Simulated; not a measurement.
# Li12Sb4, r2SCAN: a self-consistent calculation at fixed positions

Program: an electronic-structure code (development build), plane waves with its own PAW datasets. The cell is a slab in vacuum. It was generated, and needn't be a real material.

## Input

Lengths are in Å, energies in eV and positions fractional. Keys for the starting density, mixing and convergence are left out.

```yaml
crystal:
  lattice:
    - [4.831331, 0.0, 0.0]
    - [2.362385, 4.159608, 0.0]
    - [0.0, 0.0, 24.278344]
  atoms:
    - { symbol: Li, position: [0.541879, 0.49207, 0.019334] }
    - { symbol: Li, position: [0.889902, 0.917005, 0.187322] }
    - { symbol: Li, position: [0.185847, 0.181972, 0.350584] }
    - { symbol: Li, position: [0.510634, 0.580031, 0.495599] }
    - { symbol: Li, position: [0.606103, 0.48772, 0.140187] }
    - { symbol: Li, position: [0.836809, 0.914849, 0.305041] }
    - { symbol: Li, position: [0.175891, 0.271152, 0.460964] }
    - { symbol: Li, position: [0.495712, 0.632317, 0.62914] }
    - { symbol: Li, position: [0.871413, 0.902613, 0.057907] }
    - { symbol: Li, position: [0.222355, 0.197112, 0.226816] }
    - { symbol: Li, position: [0.557043, 0.550698, 0.386395] }
    - { symbol: Li, position: [0.814991, 0.947743, 0.542857] }
    - { symbol: Sb, position: [0.124154, 0.293905, 0.111561] }
    - { symbol: Sb, position: [0.503473, 0.591405, 0.26075] }
    - { symbol: Sb, position: [0.868503, 0.904346, 0.410056] }
    - { symbol: Sb, position: [0.13616, 0.301705, 0.57644] }
kpoints:
  mp_grid: { grid: [4, 4, 1], shift: [0.5, 0.0, 0.0] }
magnetization:
  spin_polarized: false
scf:
  occupations: { method: gaussian, width: 0.0153 }
  lower_state_search: "off"
hamiltonian:
  pseudopotentials: { kind: paw }
  xc: r2scan
basis:
  ecutwfc: 500
```

## Result

- Free energy: -28466.1278 eV per cell, -1779.1330 eV per atom (its zero depends on the PAW datasets)
- Energy extrapolated to zero smearing: -28466.1278 eV per cell
- Valence electrons: 96
- k-points at the start of the run: 8
- Spin: not polarised

Electrons near each atom are the smooth valence density's integral over a sphere (radii in Å: Li 1.40, Sb 1.40). The spheres may overlap, only waves up to 11 Å⁻¹ are summed, and the values aren't ionic charges.

| Atom | Electrons |
|---|---|
| Li 1 | 2.28 |
| Li 2 | 2.45 |
| Li 3 | 2.49 |
| Li 4 | 2.40 |
| Li 5 | 2.86 |
| Li 6 | 2.73 |
| Li 7 | 2.62 |
| Li 8 | 2.34 |
| Li 9 | 2.48 |
| Li 10 | 2.68 |
| Li 11 | 2.68 |
| Li 12 | 2.56 |
| Sb 13 | 13.18 |
| Sb 14 | 13.17 |
| Sb 15 | 13.23 |
| Sb 16 | 13.13 |

Long-wave Fourier components of the smooth valence density, as its integral over the cell times exp(-iG·r), in electrons:

| h k l | d, Å | Re | Im |
|---|---|---|---|
| 0 0 1 | 24.278 | -22.0 | -39.9 |
| 0 0 2 | 12.139 | 7.16 | -14.9 |
| 0 0 3 | 8.093 | -4.86 | 0.47 |
| 0 0 4 | 6.070 | -11.9 | -11.9 |
| 0 0 5 | 4.856 | 7.00 | -3.38 |
| 1 0 0 | 4.201 | 9.29 | -4.46 |
| 0 1 0 | 4.160 | -7.51 | -8.18 |
| 1 1 0 | 4.155 | -4.76 | -5.58 |
| 1 0 1 | 4.140 | -0.58 | 0.00 |
| 1 0 -1 | 4.140 | -8.65 | -5.43 |
| 0 1 1 | 4.100 | -0.89 | -1.77 |
| 0 1 -1 | 4.100 | -10.6 | -6.18 |
| 1 1 1 | 4.095 | 0.56 | -13.7 |
| 1 1 -1 | 4.095 | 2.93 | 1.63 |

This state isn't known to be the ground state.
